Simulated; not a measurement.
# NiF3Cs, PBE +U: a self-consistent calculation at fixed positions

Program: an electronic-structure code (development build), plane waves with its own PAW datasets. The cell is a known structure type with other elements put in, at an estimated volume. It was generated, and needn't be a real material.

## Input

Lengths are in Å, energies in eV and positions fractional. Keys for the starting density, mixing and convergence are left out.

```yaml
crystal:
  lattice:
    - [3.98630137, 0.0, 0.0]
    - [0.0, 3.98630137, 0.0]
    - [0.0, 0.0, 3.98630137]
  atoms:
    - { symbol: Ni, position: [0.0, 0.0, 0.0], spin: 2.0 }
    - { symbol: F, position: [0.5, 0.0, 0.0] }
    - { symbol: F, position: [0.0, 0.5, 0.0] }
    - { symbol: F, position: [0.0, 0.0, 0.5] }
    - { symbol: Cs, position: [0.5, 0.5, 0.5] }
kpoints:
  mp_grid: { grid: [5, 5, 5], shift: [0.0, 0.0, 0.0] }
magnetization:
  spin_polarized: true
scf:
  occupations: { method: gaussian, width: 0.0259 }
hamiltonian:
  pseudopotentials: { kind: paw }
  xc: pbe
  hubbard:
    projectors: all-electron-ortho-atomic
    sites: [{ species: Ni, l: d, u_eff: 3.59 }]
basis:
  ecutwfc: 420
```

## Result

- Free energy: -13936.4129 eV per cell, -2787.2826 eV per atom (its zero depends on the PAW datasets)
- Energy extrapolated to zero smearing: -13936.4129 eV per cell
- Valence electrons: 48
- k-points at the start of the run: 10
- Spin: collinear
- Total spin moment of the cell: about 2.0 μB

Electrons near each atom are the smooth valence density's integral over a sphere (radii in Å: Ni 1.38, F 0.96, Cs 1.40). The spheres may overlap, only waves up to 11 Å⁻¹ are summed, and the values aren't ionic charges. The spin moments are the program's own, from other spheres that don't overlap.

| Atom | Electrons | Spin moment, μB |
|---|---|---|
| Ni 1 | 17.66 | 1.73 |
| F 2 | 6.77 | 0.06 |
| F 3 | 6.77 | 0.06 |
| F 4 | 6.77 | 0.06 |
| Cs 5 | 6.83 | 0.00 |

Eigenvalues of the Hubbard occupation matrices (spin up; spin down):

- Ni 1 3d: 1.00 1.00 1.00 1.00 1.00; 0.11 0.11 1.00 1.00 1.00

Long-wave Fourier components of the smooth valence density, as the integral over the cell of the density times exp(-iG·r), in electrons:

| h k l | d, Å | Re | Im |
|---|---|---|---|
| 0 0 1 | 3.986 | 16.3 | 0.00 |
| 0 1 0 | 3.986 | 16.3 | 0.00 |
| 1 0 0 | 3.986 | 16.3 | 0.00 |
| 0 1 1 | 2.819 | 10.3 | 0.00 |
| 0 1 -1 | 2.819 | 10.3 | 0.00 |
| 1 0 1 | 2.819 | 10.3 | 0.00 |
| 1 0 -1 | 2.819 | 10.3 | 0.00 |
| 1 1 0 | 2.819 | 10.3 | 0.00 |
| 1 -1 0 | 2.819 | 10.3 | 0.00 |
| 1 1 1 | 2.301 | -3.54 | 0.00 |
| 1 1 -1 | 2.301 | -3.54 | 0.00 |
| 1 -1 1 | 2.301 | -3.54 | 0.00 |
| 1 -1 -1 | 2.301 | -3.54 | 0.00 |
| 0 0 2 | 1.993 | 23.0 | 0.00 |

This state isn't known to be the ground state.
